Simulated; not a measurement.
# Lu2Pb4, a composed functional: a self-consistent calculation at fixed positions

Program: an electronic-structure code (development build), plane waves with its own PAW datasets. The cell is strained, with displaced atoms. It was generated, and needn't be a real material.

## Input

Lengths are in Å, energies in eV and positions fractional. Keys for the starting density, mixing and convergence are left out.

```yaml
crystal:
  lattice:
    - [0.004125, 7.620638, 0.002065]
    - [3.799809, 0.002062, -0.001808]
    - [1.904137, 1.904363, -6.715524]
  atoms:
    - { symbol: Lu, position: [0.995245, 0.022334, 0.989631] }
    - { symbol: Lu, position: [0.495856, 0.003574, 0.001186] }
    - { symbol: Pb, position: [0.165282, 0.338721, 0.336838] }
    - { symbol: Pb, position: [0.665515, 0.329763, 0.337167] }
    - { symbol: Pb, position: [0.32911, 0.671748, 0.668082] }
    - { symbol: Pb, position: [0.82505, 0.671766, 0.662178] }
kpoints:
  mp_grid: { grid: [2, 3, 2], shift: [0, 0, 0] }
magnetization:
  spin_polarized: false
scf:
  occupations: { method: fermi_dirac }
hamiltonian:
  pseudopotentials: { kind: paw }
  xc: { preset: r2scan0, exx: 0.228 }
basis:
  ecutwfc: 500
```

## Result

The hybrid ran on the mesh above. Its free energy and density were then corrected to a 3×5×3 mesh, by adding the change that an r2SCAN run showed between the two meshes.

- Free energy: -77153.6192 eV per cell, -12858.9365 eV per atom (its zero depends on the PAW datasets)
- Valence electrons: 106
- k-points at the start of the run: 8
- Spin: not polarised

Electrons near each atom are the smooth valence density's integral over a sphere (radii in Å: Lu 1.40, Pb 1.40). The spheres may overlap, only waves up to 11 Å⁻¹ are summed, and the values aren't ionic charges.

| Atom | Electrons |
|---|---|
| Lu 1 | 22.59 |
| Lu 2 | 22.59 |
| Pb 3 | 11.95 |
| Pb 4 | 11.96 |
| Pb 5 | 11.97 |
| Pb 6 | 11.97 |

Long-wave Fourier components of the smooth valence density, as its integral over the cell times exp(-iG·r), in electrons:

| h k l | d, Å | Re | Im |
|---|---|---|---|
| 1 0 0 | 7.332 | -0.27 | 0.24 |
| 0 0 1 | 6.715 | 20.4 | 1.48 |
| 1 0 1 | 5.802 | -0.06 | 0.92 |
| 1 0 -1 | 4.392 | -0.10 | -1.47 |
| 2 0 0 | 3.666 | 18.7 | 1.21 |
| 2 0 1 | 3.665 | 21.1 | 2.54 |
| 0 1 1 | 3.657 | 19.7 | -1.53 |
| 0 1 0 | 3.655 | 19.9 | -2.72 |
| 1 0 2 | 3.426 | 0.43 | 3.21 |
| 1 1 1 | 3.375 | 0.80 | -0.71 |
| 1 -1 0 | 3.372 | -0.49 | 2.55 |
| 0 0 2 | 3.358 | 20.5 | 2.32 |
| 1 1 0 | 3.179 | -0.10 | -1.76 |
| 1 -1 -1 | 3.179 | -0.06 | 0.51 |

This state isn't known to be the ground state.
